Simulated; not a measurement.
# Ba4Mn4S4Ge2, a composed functional: a self-consistent calculation at fixed positions

Program: an electronic-structure code (development build), plane waves with its own PAW datasets. The cell is a known structure type with other elements put in, then strained and with its atoms displaced. It was generated, and needn't be a real material.

## Input

Lengths are in Å, energies in eV and positions fractional. Keys for the starting density, mixing and convergence are left out.

```yaml
crystal:
  lattice:
    - [7.029605, -0.099568, 0.053098]
    - [-0.097796, 6.514413, 0.158416]
    - [-2.755145, 0.23399, 7.994204]
  atoms:
    - { symbol: Ba, position: [0.252051, 0.250294, 0.056327] }
    - { symbol: Ba, position: [0.75163, 0.747982, 0.939279] }
    - { symbol: Mn, position: [0.628592, 0.245298, 0.421685] }
    - { symbol: Mn, position: [0.385224, 0.750463, 0.58493] }
    - { symbol: S, position: [0.00081, 0.493408, 0.236167] }
    - { symbol: S, position: [0.992864, 0.991206, 0.764395] }
    - { symbol: S, position: [0.99772, 0.493967, 0.759455] }
    - { symbol: S, position: [0.006327, 0.006125, 0.239944] }
    - { symbol: Ge, position: [0.780167, 0.23495, 0.704265] }
    - { symbol: Ge, position: [0.219428, 0.748635, 0.302881] }
    - { symbol: Ba, position: [0.224047, 0.252022, 0.54613] }
    - { symbol: Ba, position: [0.78196, 0.741715, 0.44658] }
    - { symbol: Mn, position: [0.598156, 0.255422, 0.892081] }
    - { symbol: Mn, position: [0.395998, 0.753697, 0.115996] }
kpoints:
  mp_grid: { grid: [3, 3, 3], shift: [0.5, 0.5, 0.5] }
magnetization:
  spin_polarized: false
scf:
  occupations: { method: fermi_dirac, width: 0.1317 }
  lower_state_search: "off"
hamiltonian:
  pseudopotentials: { kind: paw }
  xc: { exchange: { rpw86: 0.5, b88: 0.5 }, correlation: lda }
basis:
  ecutwfc: 420
```

## Result

- Free energy: -52386.9299 eV per cell, -3741.9236 eV per atom (its zero depends on the PAW datasets)
- Energy extrapolated to zero smearing: -52385.8344 eV per cell
- Valence electrons: 152
- k-points at the start of the run: 14
- Spin: not polarised

Electrons near each atom are the smooth valence density's integral over a sphere (radii in Å: Ba 1.40, Mn 1.40, S 1.32, Ge 1.40). The spheres may overlap, only waves up to 11 Å⁻¹ are summed, and the values aren't ionic charges.

| Atom | Electrons |
|---|---|
| Ba 1 | 7.44 |
| Ba 2 | 7.45 |
| Mn 3 | 14.24 |
| Mn 4 | 14.23 |
| S 5 | 5.51 |
| S 6 | 5.55 |
| S 7 | 5.50 |
| S 8 | 5.50 |
| Ge 9 | 13.58 |
| Ge 10 | 13.53 |
| Ba 11 | 7.43 |
| Ba 12 | 7.43 |
| Mn 13 | 14.21 |
| Mn 14 | 14.23 |

Long-wave Fourier components of the smooth valence density, as its integral over the cell times exp(-iG·r), in electrons:

| h k l | d, Å | Re | Im |
|---|---|---|---|
| 0 0 1 | 8.008 | -9.81 | 0.00 |
| 1 0 0 | 6.663 | -13.8 | 0.48 |
| 0 1 0 | 6.507 | 0.77 | -0.26 |
| 1 0 -1 | 6.178 | 24.1 | 0.24 |
| 0 1 1 | 5.175 | 25.6 | -0.12 |
| 0 1 -1 | 4.933 | -26.1 | -1.23 |
| 1 -1 0 | 4.683 | -31.5 | 1.05 |
| 1 1 0 | 4.628 | 31.4 | 0.34 |
| 1 -1 -1 | 4.593 | 12.4 | -2.65 |
| 1 0 1 | 4.470 | -25.6 | -0.89 |
| 1 1 -1 | 4.375 | -9.17 | -0.17 |
| 1 0 -2 | 4.046 | -0.81 | -0.81 |
| 0 0 2 | 4.004 | -0.95 | 0.70 |
| 1 1 1 | 3.718 | -10.8 | 0.35 |

This state isn't known to be the ground state.
